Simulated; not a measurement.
# Se2NiDy6, PBE: a self-consistent calculation at fixed positions

Program: an electronic-structure code (development build), plane waves with its own PAW datasets. The cell is a known structure type with other elements put in, then strained and with its atoms displaced. It was generated, and needn't be a real material.

## Input

Lengths are in Å, energies in eV and positions fractional. Keys for the starting density, mixing and convergence are left out.

```yaml
crystal:
  lattice:
    - [4.017196, 6.909374, -0.012018]
    - [-4.051436, 6.929142, 0.022782]
    - [-0.01775, 0.00317, 4.102958]
  atoms:
    - { symbol: Se, position: [0.314924, 0.378148, 0.049263] }
    - { symbol: Se, position: [0.687528, 0.652822, 0.932166] }
    - { symbol: Ni, position: [0.968307, 0.019552, 0.46611] }
    - { symbol: Dy, position: [0.623463, 0.375701, 0.516103] }
    - { symbol: Dy, position: [0.419611, 0.995296, 0.484604] }
    - { symbol: Dy, position: [0.987422, 0.651686, 0.509594] }
    - { symbol: Dy, position: [0.231787, 0.755817, 0.041323] }
    - { symbol: Dy, position: [0.746247, 0.002012, 0.038487] }
    - { symbol: Dy, position: [0.033228, 0.263898, 0.039781] }
kpoints:
  mp_grid: { grid: [3, 3, 5], shift: [0.0, 0.5, 0.0] }
magnetization:
  spin_polarized: false
scf:
  occupations: { method: fermi_dirac }
  lower_state_search: "off"
hamiltonian:
  pseudopotentials: { kind: paw }
  xc: pbe
basis:
  ecutwfc: 420
```

## Result

- Free energy: -80395.8117 eV per cell, -8932.8680 eV per atom (its zero depends on the PAW datasets)
- Energy extrapolated to zero smearing: -80393.6312 eV per cell
- Valence electrons: 170
- k-points at the start of the run: 23
- Spin: not polarised

Electrons near each atom are the smooth valence density's integral over a sphere (radii in Å: Se 1.40, Ni 1.38, Dy 1.40). The spheres may overlap, only waves up to 11 Å⁻¹ are summed, and the values aren't ionic charges.

| Atom | Electrons |
|---|---|
| Se 1 | 15.10 |
| Se 2 | 15.05 |
| Ni 3 | 17.63 |
| Dy 4 | 17.91 |
| Dy 5 | 17.90 |
| Dy 6 | 17.99 |
| Dy 7 | 18.01 |
| Dy 8 | 18.09 |
| Dy 9 | 17.95 |

Long-wave Fourier components of the smooth valence density, as its integral over the cell times exp(-iG·r), in electrons:

| h k l | d, Å | Re | Im |
|---|---|---|---|
| 0 1 0 | 6.985 | 9.81 | 2.17 |
| 1 0 0 | 6.955 | 13.9 | 5.18 |
| 1 1 0 | 6.919 | 7.42 | 9.63 |
| 0 0 1 | 4.103 | 7.58 | -12.2 |
| 1 -1 0 | 4.034 | 4.18 | -0.08 |
| 1 2 0 | 4.013 | -2.27 | -3.19 |
| 2 1 0 | 3.996 | 6.82 | 7.05 |
| 0 1 1 | 3.550 | -18.3 | -8.80 |
| 1 0 -1 | 3.544 | 10.1 | -3.85 |
| 1 1 1 | 3.531 | -0.84 | -6.67 |
| 1 1 -1 | 3.527 | -14.6 | 3.37 |
| 0 1 -1 | 3.525 | -5.14 | 10.0 |
| 1 0 1 | 3.523 | -9.93 | -16.3 |
| 0 2 0 | 3.493 | 6.28 | 1.87 |

This state isn't known to be the ground state.
